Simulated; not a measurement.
# Se2Ga14, a composed functional: a self-consistent calculation at fixed positions

Program: an electronic-structure code (development build), plane waves with its own PAW datasets. The cell is a known structure type with other elements put in, at an estimated volume. It was generated, and needn't be a real material.

## Input

Lengths are in Å, energies in eV and positions fractional. Keys for the starting density, mixing and convergence are left out.

```yaml
crystal:
  lattice:
    - [6.317391, 0.0, 0.0]
    - [-3.158695, 5.471021, 0.0]
    - [-3.158695, 1.823671, 9.111511]
  atoms:
    - { symbol: Se, position: [0.1947, 0.8053, 0.5841] }
    - { symbol: Se, position: [0.8053, 0.1947, 0.4159] }
    - { symbol: Ga, position: [0.1826, 0.8174, 0.9441] }
    - { symbol: Ga, position: [0.1826, 0.4211, 0.9441] }
    - { symbol: Ga, position: [0.5789, 0.8174, 0.9441] }
    - { symbol: Ga, position: [0.8174, 0.1826, 0.0559] }
    - { symbol: Ga, position: [0.4211, 0.1826, 0.0559] }
    - { symbol: Ga, position: [0.8174, 0.5789, 0.0559] }
    - { symbol: Ga, position: [0.456, 0.544, 0.368] }
    - { symbol: Ga, position: [0.544, 0.456, 0.632] }
    - { symbol: Ga, position: [0.2169, 0.7831, 0.2318] }
    - { symbol: Ga, position: [0.2169, 0.202, 0.2318] }
    - { symbol: Ga, position: [0.798, 0.7831, 0.2318] }
    - { symbol: Ga, position: [0.7831, 0.2169, 0.7682] }
    - { symbol: Ga, position: [0.202, 0.2169, 0.7682] }
    - { symbol: Ga, position: [0.7831, 0.798, 0.7682] }
kpoints:
  mp_grid: { grid: [4, 4, 2], shift: [0.0, 0.0, 0.0] }
magnetization:
  spin_polarized: false
scf:
  occupations: { method: fermi_dirac }
  lower_state_search: "off"
hamiltonian:
  pseudopotentials: { kind: paw }
  xc: { exchange: r2scan, correlation: pbesol }
basis:
  ecutwfc: 500
```

## Result

- Free energy: -64098.9996 eV per cell, -4006.1875 eV per atom (its zero depends on the PAW datasets)
- Energy extrapolated to zero smearing: -64098.8350 eV per cell
- Valence electrons: 214
- k-points at the start of the run: 14
- Spin: not polarised

Electrons near each atom are the smooth valence density's integral over a sphere (radii in Å: Se 1.40, Ga 1.40). The spheres may overlap, only waves up to 11 Å⁻¹ are summed, and the values aren't ionic charges.

| Atom | Electrons |
|---|---|
| Se 1 | 14.70 |
| Se 2 | 14.70 |
| Ga 3 | 12.39 |
| Ga 4 | 12.39 |
| Ga 5 | 12.39 |
| Ga 6 | 12.39 |
| Ga 7 | 12.39 |
| Ga 8 | 12.39 |
| Ga 9 | 12.11 |
| Ga 10 | 12.11 |
| Ga 11 | 12.15 |
| Ga 12 | 12.14 |
| Ga 13 | 12.14 |
| Ga 14 | 12.15 |
| Ga 15 | 12.14 |
| Ga 16 | 12.14 |

Long-wave Fourier components of the smooth valence density, as its integral over the cell times exp(-iG·r), in electrons:

| h k l | d, Å | Re | Im |
|---|---|---|---|
| 0 0 1 | 9.111 | 34.9 | 0.00 |
| 1 0 0 | 5.365 | 2.46 | 0.00 |
| 0 1 0 | 5.365 | 2.46 | 0.00 |
| 1 -1 -1 | 5.365 | 2.46 | 0.00 |
| 0 1 1 | 5.079 | 10.4 | 0.00 |
| 1 0 -1 | 5.079 | 10.4 | 0.00 |
| 1 -1 0 | 5.079 | 10.4 | 0.00 |
| 0 0 2 | 4.556 | -2.36 | 0.00 |
| 1 0 1 | 4.271 | 3.54 | 0.00 |
| 1 -1 -2 | 4.271 | 3.55 | 0.00 |
| 0 1 -1 | 4.271 | 3.54 | 0.00 |
| 1 0 -2 | 3.867 | -7.22 | 0.00 |
| 0 1 2 | 3.867 | -7.22 | 0.00 |
| 1 -1 1 | 3.867 | -7.22 | 0.00 |

This state isn't known to be the ground state.
